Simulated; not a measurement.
# CY2, PBE: a self-consistent calculation at fixed positions

Program: an electronic-structure code (development build), plane waves with its own PAW datasets. The cell is strained, with displaced atoms. It was generated, and needn't be a real material.

## Input

Lengths are in Å, energies in eV and positions fractional. Keys for the starting density, mixing and convergence are left out.

```yaml
crystal:
  lattice:
    - [1.835265, 3.216554, -0.028597]
    - [-1.909713, 3.259537, -0.033047]
    - [0.032167, -2.21749, 6.198486]
  atoms:
    - { symbol: C, position: [0.991871, 0.048135, 0.004959] }
    - { symbol: "Y", position: [0.197066, 0.255545, 0.75995] }
    - { symbol: "Y", position: [0.702658, 0.740057, 0.20196] }
kpoints:
  mp_grid: { grid: [6, 6, 3], shift: [0.5, 0.0, 0.5] }
magnetization:
  spin_polarized: false
scf:
  occupations: { method: fermi_dirac }
  lower_state_search: "off"
hamiltonian:
  pseudopotentials: { kind: paw }
  xc: pbe
basis:
  ecutwfc: 420
```

## Result

- Free energy: -7948.9818 eV per cell, -2649.6606 eV per atom (its zero depends on the PAW datasets)
- Energy extrapolated to zero smearing: -7948.9436 eV per cell
- Valence electrons: 26
- k-points at the start of the run: 54
- Spin: not polarised

Electrons near each atom are the smooth valence density's integral over a sphere (radii in Å: C 1.06, Y 1.40). The spheres may overlap, only waves up to 11 Å⁻¹ are summed, and the values aren't ionic charges.

| Atom | Electrons |
|---|---|
| C 1 | 3.62 |
| Y 2 | 8.82 |
| Y 3 | 8.92 |

Long-wave Fourier components of the smooth valence density, as its integral over the cell times exp(-iG·r), in electrons:

| h k l | d, Å | Re | Im |
|---|---|---|---|
| 0 0 1 | 6.177 | 6.90 | 0.26 |
| 0 1 0 | 3.218 | 1.95 | -0.80 |
| 1 1 -1 | 3.199 | 0.92 | -1.01 |
| 1 0 0 | 3.158 | 2.75 | 0.18 |
| 0 1 -1 | 3.098 | -8.17 | 0.42 |
| 0 0 2 | 3.088 | -7.13 | -2.57 |
| 1 0 -1 | 3.040 | -7.67 | -1.82 |
| 1 1 0 | 3.038 | -7.61 | -4.09 |
| 1 1 -2 | 2.677 | 10.7 | 0.31 |
| 0 1 1 | 2.659 | 10.8 | 0.41 |
| 1 0 1 | 2.629 | 10.1 | 3.70 |
| 0 1 -2 | 2.468 | -0.82 | 0.15 |
| 1 0 -2 | 2.435 | -1.33 | -0.05 |
| 1 1 1 | 2.415 | 0.10 | -1.24 |

This state isn't known to be the ground state.
